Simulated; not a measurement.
# Gd2Se2, r2SCAN +U with spin-orbit coupling: a self-consistent calculation at fixed positions

Program: an electronic-structure code (development build), plane waves with its own PAW datasets. The cell is strained, with displaced atoms. It was generated, and needn't be a real material.

## Input

Lengths are in Å, energies in eV and positions fractional. Keys for the starting density, mixing and convergence are left out.

```yaml
crystal:
  lattice:
    - [-2.954779, 5.804334, 2.915996]
    - [2.793433, -0.050443, 2.855536]
    - [2.816404, 2.869687, -0.073414]
  atoms:
    - { symbol: Gd, position: [0.987077, 0.99515, 0.01345], spin: 7, spin_axis: [0.70033, 0.71358, -0.01826] }
    - { symbol: Gd, position: [0.483519, 0.571547, 0.974945], spin: -7, spin_axis: [0.70033, 0.71358, -0.01826] }
    - { symbol: Se, position: [0.25938, 0.708085, 0.588522] }
    - { symbol: Se, position: [0.735923, 0.26904, 0.535788] }
kpoints:
  mp_grid: { grid: [3, 5, 5], shift: [0.0, 0.5, 0.0] }
magnetization:
  noncollinear: true
  spin_orbit: true
scf:
  occupations: { method: fermi_dirac, width: 0.1296 }
hamiltonian:
  pseudopotentials: { kind: paw_fr }
  xc: r2scan
  hubbard:
    projectors: all-electron-ortho-atomic
    sites: [{ species: Gd, l: f, u_eff: 3.62 }]
basis:
  ecutwfc: 500
```

## Result

- Free energy: -29611.2542 eV per cell, -7402.8135 eV per atom (its zero depends on the PAW datasets)
- Energy extrapolated to zero smearing: -29611.2047 eV per cell
- Valence electrons: 68
- k-points at the start of the run: 75
- Spin: spinor wavefunctions
- Total spin moment of the cell: about (0.1, 0.1, 0.0) μB

Electrons near each atom are the smooth valence density's integral over a sphere (radii in Å: Gd 1.40, Se 1.40). The spheres may overlap, only waves up to 11 Å⁻¹ are summed, and the values aren't ionic charges. The spin moments are the program's own, under a smooth weight round each atom that overlaps its neighbours', so an atom can show some of a neighbour's spin and they needn't add up to the total.

| Atom | Electrons | Spin moment (x, y, z), μB |
|---|---|---|
| Gd 1 | 15.73 | 4.80, 4.89, -0.12 |
| Gd 2 | 15.91 | -4.77, -4.86, 0.12 |
| Se 3 | 15.40 | -0.02, -0.02, 0.00 |
| Se 4 | 15.29 | 0.00, 0.00, 0.00 |

Eigenvalues of the Hubbard occupation matrices (spin and orbital together):

- Gd 1 4f: 0.00 0.00 0.00 0.00 0.01 0.01 0.01 1.00 1.00 1.00 1.00 1.00 1.00 1.00
- Gd 2 4f: 0.00 0.00 0.00 0.01 0.01 0.01 0.01 1.00 1.00 1.00 1.00 1.00 1.00 1.00

Long-wave Fourier components of the smooth valence density, as its integral over the cell times exp(-iG·r), in electrons:

| h k l | d, Å | Re | Im |
|---|---|---|---|
| 1 0 0 | 6.750 | -2.14 | -0.38 |
| 1 0 1 | 3.496 | 5.68 | -5.19 |
| 0 1 0 | 3.483 | -3.41 | 5.15 |
| 0 1 1 | 3.386 | 1.02 | 2.50 |
| 2 0 0 | 3.375 | -0.84 | 3.53 |
| 0 0 1 | 3.363 | 1.21 | 9.70 |
| 1 -1 0 | 3.327 | -1.58 | 7.85 |
| 1 1 1 | 3.250 | 0.05 | 5.13 |
| 1 1 0 | 2.906 | 40.7 | -0.48 |
| 2 0 1 | 2.898 | 38.4 | -2.78 |
| 1 -1 -1 | 2.843 | 38.7 | 12.0 |
| 1 0 -1 | 2.683 | -1.87 | 1.34 |
| 2 -1 0 | 2.653 | 8.53 | -4.74 |
| 2 1 1 | 2.617 | 2.29 | 1.09 |

This state isn't known to be the ground state.
